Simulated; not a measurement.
# PtCoF6, r2SCAN +U: a self-consistent calculation at fixed positions

Program: an electronic-structure code (development build), plane waves with its own PAW datasets. The cell matches entry 1536613 of the Crystallography Open Database, at 0.975 times its volume per atom.

## Input

Lengths are in Å, energies in eV and positions fractional. Keys for the starting density, mixing and convergence are left out.

```yaml
crystal:
  lattice:
    - [2.4786717, 1.43106606, 4.56405752]
    - [-2.4786717, 1.43106606, 4.56405752]
    - [0.0, -2.86212221, 4.56405752]
  atoms:
    - { symbol: Pt, position: [0.0, 0.0, 0.0] }
    - { symbol: Co, position: [0.5, 0.5, 0.5] }
    - { symbol: F, position: [0.236, 0.64, 0.875] }
    - { symbol: F, position: [0.875, 0.236, 0.64] }
    - { symbol: F, position: [0.64, 0.875, 0.236] }
    - { symbol: F, position: [0.764, 0.36, 0.125] }
    - { symbol: F, position: [0.125, 0.764, 0.36] }
    - { symbol: F, position: [0.36, 0.125, 0.764] }
kpoints:
  mp_grid: { grid: [5, 5, 5], shift: [0.5, 0.5, 0.5] }
magnetization:
  spin_polarized: true
scf:
  occupations: { method: fermi_dirac, width: 0.0125 }
hamiltonian:
  pseudopotentials: { kind: paw }
  xc: r2scan
  hubbard:
    projectors: all-electron-ortho-atomic
    sites: [{ species: Co, l: d, u_eff: 1.21 }]
basis:
  ecutwfc: 500
```

## Result

- Free energy: -22523.3950 eV per cell, -2815.4244 eV per atom (its zero depends on the PAW datasets)
- Energy extrapolated to zero smearing: -22523.3950 eV per cell
- Valence electrons: 77
- k-points at the start of the run: 23
- Spin: collinear
- Total spin moment of the cell: about 3.0 μB

Electrons near each atom are the smooth valence density's integral over a sphere (radii in Å: Pt 1.40, Co 1.39, F 0.96). The spheres may overlap, only waves up to 11 Å⁻¹ are summed, and the values aren't ionic charges. The spin moments are the program's own, from other spheres that don't overlap.

| Atom | Electrons | Spin moment, μB |
|---|---|---|
| Pt 1 | 18.22 | 0.03 |
| Co 2 | 16.75 | 2.59 |
| F 3 | 6.82 | 0.03 |
| F 4 | 6.82 | 0.03 |
| F 5 | 6.82 | 0.03 |
| F 6 | 6.82 | 0.03 |
| F 7 | 6.82 | 0.03 |
| F 8 | 6.82 | 0.03 |

Eigenvalues of the Hubbard occupation matrices (spin up; spin down):

- Co 2 3d: 0.98 0.98 1.00 1.00 1.00; 0.05 0.10 0.10 0.98 0.98

Long-wave Fourier components of the smooth valence density, as its integral over the cell times exp(-iG·r), in electrons:

| h k l | d, Å | Re | Im |
|---|---|---|---|
| 1 1 1 | 4.564 | -0.32 | 0.00 |
| 0 0 1 | 4.096 | 1.11 | 0.00 |
| 0 1 0 | 4.096 | 1.11 | 0.00 |
| 1 0 0 | 4.096 | 1.11 | 0.00 |
| 0 1 1 | 3.637 | 31.3 | 0.00 |
| 1 0 1 | 3.637 | 31.3 | 0.00 |
| 1 1 0 | 3.637 | 31.3 | 0.00 |
| 1 1 2 | 2.676 | 16.3 | 0.00 |
| 1 2 1 | 2.676 | 16.3 | 0.00 |
| 2 1 1 | 2.676 | 16.3 | 0.00 |
| 0 1 -1 | 2.479 | 6.61 | 0.00 |
| 1 0 -1 | 2.479 | 6.61 | 0.00 |
| 1 -1 0 | 2.479 | 6.61 | 0.00 |
| 1 2 2 | 2.309 | -4.10 | 0.00 |

This state isn't known to be the ground state.
